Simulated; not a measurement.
# IAs4O6K, r2SCAN: a self-consistent calculation at fixed positions

Program: an electronic-structure code (development build), plane waves with its own PAW datasets. The cell is disordered. It was generated, and needn't be a real material.

## Input

Lengths are in Å, energies in eV and positions fractional. Keys for the starting density, mixing and convergence are left out.

```yaml
crystal:
  lattice:
    - [6.295821, 0.198154, 0.400485]
    - [-0.488856, 6.40423, -0.589812]
    - [1.174749, -0.022011, 6.049314]
  atoms:
    - { symbol: I, position: [0.622425, 0.872216, 0.583943] }
    - { symbol: As, position: [0.301633, 0.304848, 0.196962] }
    - { symbol: As, position: [0.887518, 0.479808, 0.481447] }
    - { symbol: As, position: [0.160714, 0.700525, 0.739993] }
    - { symbol: As, position: [0.154982, 0.908939, 0.356989] }
    - { symbol: O, position: [0.660182, 0.510747, 0.876997] }
    - { symbol: O, position: [0.488952, 0.489095, 0.476468] }
    - { symbol: O, position: [0.506681, 0.261023, 0.720767] }
    - { symbol: O, position: [0.591294, 0.67081, 0.201535] }
    - { symbol: O, position: [0.33285, 0.64864, 0.04555] }
    - { symbol: O, position: [0.932047, 0.635599, 0.119428] }
    - { symbol: K, position: [0.826136, 0.102208, 0.054019] }
kpoints:
  mp_grid: { grid: [3, 3, 3], shift: [0.0, 0.5, 0.5] }
magnetization:
  spin_polarized: false
scf:
  occupations: { method: fermi_dirac }
  lower_state_search: "off"
hamiltonian:
  pseudopotentials: { kind: paw }
  xc: r2scan
basis:
  ecutwfc: 500
```

## Result

- Free energy: -31914.1744 eV per cell, -2659.5145 eV per atom (its zero depends on the PAW datasets)
- Energy extrapolated to zero smearing: -31914.0489 eV per cell
- Valence electrons: 122
- k-points at the start of the run: 14
- Spin: not polarised

Electrons near each atom are the smooth valence density's integral over a sphere (radii in Å: I 1.40, As 1.40, O 0.95, K 1.40). The spheres may overlap, only waves up to 11 Å⁻¹ are summed, and the values aren't ionic charges.

| Atom | Electrons |
|---|---|
| I 1 | 14.90 |
| As 2 | 13.43 |
| As 3 | 13.48 |
| As 4 | 13.47 |
| As 5 | 13.52 |
| O 6 | 5.23 |
| O 7 | 5.28 |
| O 8 | 5.23 |
| O 9 | 5.22 |
| O 10 | 5.29 |
| O 11 | 5.29 |
| K 12 | 7.80 |

Long-wave Fourier components of the smooth valence density, as the integral over the cell of the density times exp(-iG·r), in electrons:

| h k l | d, Å | Re | Im |
|---|---|---|---|
| 0 1 0 | 6.410 | -15.7 | 19.9 |
| 1 0 0 | 6.106 | -3.28 | -4.28 |
| 0 0 1 | 5.934 | -14.8 | -8.42 |
| 1 0 1 | 4.909 | -11.3 | -12.6 |
| 0 1 -1 | 4.585 | 7.15 | -7.75 |
| 1 -1 0 | 4.475 | -1.16 | -9.28 |
| 1 1 0 | 4.369 | 2.36 | 4.45 |
| 0 1 1 | 4.156 | -13.0 | -9.79 |
| 1 -1 1 | 4.102 | 5.67 | -13.7 |
| 1 0 -1 | 3.808 | 9.33 | 1.44 |
| 1 1 1 | 3.721 | 0.85 | 15.3 |
| 1 1 -1 | 3.346 | 19.7 | 6.56 |
| 1 -1 -1 | 3.207 | 9.67 | 27.4 |
| 0 2 0 | 3.205 | -0.88 | 6.30 |

This state isn't known to be the ground state.
